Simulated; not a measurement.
# In2Er2Pd4, PBE: a self-consistent calculation at fixed positions

Program: an electronic-structure code (development build), plane waves with its own PAW datasets. The cell is a known structure type with other elements put in, at an estimated volume. It was generated, and needn't be a real material.

## Input

Lengths are in Å, energies in eV and positions fractional. Keys for the starting density, mixing and convergence are left out.

```yaml
crystal:
  lattice:
    - [2.20556773, 3.82015331, 0.0]
    - [-2.20556773, 3.82015331, 0.0]
    - [0.0, 0.0, 8.76637243]
  atoms:
    - { symbol: In, position: [0.0, 0.0, 0.0] }
    - { symbol: In, position: [0.0, 0.0, 0.5] }
    - { symbol: Er, position: [0.3333, 0.3334, 0.25], spin: 3.0 }
    - { symbol: Er, position: [0.6666, 0.6667, 0.75], spin: 3.0 }
    - { symbol: Pd, position: [0.3333, 0.3334, 0.59], spin: 1.0 }
    - { symbol: Pd, position: [0.6666, 0.6667, 0.09], spin: 1.0 }
    - { symbol: Pd, position: [0.3333, 0.3334, 0.91], spin: 1.0 }
    - { symbol: Pd, position: [0.6667, 0.6667, 0.41], spin: 1.0 }
kpoints:
  mp_grid: { grid: [5, 5, 2], shift: [0.0, 0.0, 0.5] }
magnetization:
  spin_polarized: true
scf:
  occupations: { method: fermi_dirac }
hamiltonian:
  pseudopotentials: { kind: paw }
  xc: pbe
basis:
  ecutwfc: 420
```

## Result

- Free energy: -63267.0057 eV per cell, -7908.3757 eV per atom (its zero depends on the PAW datasets)
- Energy extrapolated to zero smearing: -63266.8346 eV per cell
- Valence electrons: 142
- k-points at the start of the run: 25
- Spin: collinear
- Total spin moment of the cell: about 5.2 μB

Electrons near each atom are the smooth valence density's integral over a sphere (radii in Å: In 1.40, Er 1.40, Pd 1.40). The spheres may overlap, only waves up to 11 Å⁻¹ are summed, and the values aren't ionic charges. The spin moments are the program's own, from other spheres that don't overlap.

| Atom | Electrons | Spin moment, μB |
|---|---|---|
| In 1 | 11.76 | 0.00 |
| In 2 | 11.76 | 0.00 |
| Er 3 | 20.03 | 2.61 |
| Er 4 | 20.03 | 2.61 |
| Pd 5 | 17.51 | 0.00 |
| Pd 6 | 17.51 | 0.00 |
| Pd 7 | 17.51 | 0.00 |
| Pd 8 | 17.51 | 0.00 |

Long-wave Fourier components of the smooth valence density, as the integral over the cell of the density times exp(-iG·r), in electrons:

| h k l | d, Å | Re | Im |
|---|---|---|---|
| 0 0 2 | 4.383 | 9.23 | 0.00 |
| 0 1 0 | 3.820 | -25.8 | 0.01 |
| 1 0 0 | 3.820 | -25.8 | -0.01 |
| 1 1 0 | 3.820 | -25.8 | 0.00 |
| 0 1 1 | 3.502 | -3.30 | 0.00 |
| 0 1 -1 | 3.502 | 3.30 | 0.00 |
| 1 0 1 | 3.502 | -3.31 | -0.01 |
| 1 0 -1 | 3.502 | 3.29 | 0.00 |
| 1 1 1 | 3.502 | 3.31 | 0.00 |
| 1 1 -1 | 3.502 | -3.30 | -0.01 |
| 0 1 2 | 2.880 | 19.0 | 0.00 |
| 0 1 -2 | 2.880 | 19.0 | 0.00 |
| 1 0 2 | 2.880 | 19.0 | 0.01 |
| 1 0 -2 | 2.880 | 19.1 | 0.00 |

This state isn't known to be the ground state. An open f shell has many self-consistent states, and a run often ends in a higher one.
